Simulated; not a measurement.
# Tl2In2Se4S, PBE: a self-consistent calculation at fixed positions

Program: an electronic-structure code (development build), plane waves with its own PAW datasets. The cell is a crystal's, with a point defect. It was generated, and needn't be a real material.

## Input

Lengths are in Å, energies in eV and positions fractional. Keys for the starting density, mixing and convergence are left out.

```yaml
crystal:
  lattice:
    - [-0.006762, -0.08507, 7.003803]
    - [4.152116, -4.345788, 3.551038]
    - [4.329071, 4.51598, -3.559524]
  atoms:
    - { symbol: Tl, position: [0.257403, 0.020683, 0.014106] }
    - { symbol: Tl, position: [0.763697, 0.99435, 0.005353] }
    - { symbol: In, position: [0.730239, 0.500961, 0.472632] }
    - { symbol: In, position: [0.265018, 0.472437, 0.501198] }
    - { symbol: Se, position: [0.678817, 0.478502, 0.820442] }
    - { symbol: Se, position: [0.154108, 0.181787, 0.490767] }
    - { symbol: Se, position: [0.33773, 0.494801, 0.177053] }
    - { symbol: Se, position: [0.837078, 0.812484, 0.484913] }
    - { symbol: S, position: [0.409174, 0.411437, 0.874245] }
kpoints:
  mp_grid: { grid: [4, 3, 3], shift: [0.0, 0.5, 0.5] }
magnetization:
  spin_polarized: false
scf:
  occupations: { method: fermi_dirac }
  lower_state_search: "off"
hamiltonian:
  pseudopotentials: { kind: paw }
  xc: pbe
basis:
  ecutwfc: 420
```

## Result

- Free energy: -56863.3042 eV per cell, -6318.1449 eV per atom (its zero depends on the PAW datasets)
- Energy extrapolated to zero smearing: -56863.2792 eV per cell
- Valence electrons: 122
- k-points at the start of the run: 19
- Spin: not polarised

Electrons near each atom are the smooth valence density's integral over a sphere (radii in Å: Tl 1.40, In 1.40, Se 1.40, S 1.32). The spheres may overlap, only waves up to 11 Å⁻¹ are summed, and the values aren't ionic charges.

| Atom | Electrons |
|---|---|
| Tl 1 | 11.10 |
| Tl 2 | 11.19 |
| In 3 | 11.52 |
| In 4 | 11.64 |
| Se 5 | 14.98 |
| Se 6 | 15.04 |
| Se 7 | 15.10 |
| Se 8 | 14.95 |
| S 9 | 5.46 |

Long-wave Fourier components of the smooth valence density, as its integral over the cell times exp(-iG·r), in electrons:

| h k l | d, Å | Re | Im |
|---|---|---|---|
| 0 0 1 | 6.218 | -13.2 | -1.77 |
| 0 1 0 | 5.978 | -21.5 | -7.53 |
| 1 1 -1 | 5.538 | 5.20 | 0.79 |
| 1 0 0 | 5.408 | -3.85 | -1.38 |
| 1 0 -1 | 5.402 | -2.59 | 0.84 |
| 1 1 0 | 5.395 | 0.23 | 4.18 |
| 0 1 -1 | 4.385 | 10.2 | 0.96 |
| 0 1 1 | 4.238 | 16.1 | -4.48 |
| 2 1 -1 | 3.501 | 13.1 | -1.98 |
| 1 1 -2 | 3.480 | -35.8 | -0.36 |
| 1 0 1 | 3.413 | -33.3 | -2.97 |
| 1 0 -2 | 3.409 | 37.1 | -0.55 |
| 1 2 -1 | 3.392 | 28.3 | -1.50 |
| 1 1 1 | 3.374 | 32.2 | 5.41 |

This state isn't known to be the ground state.
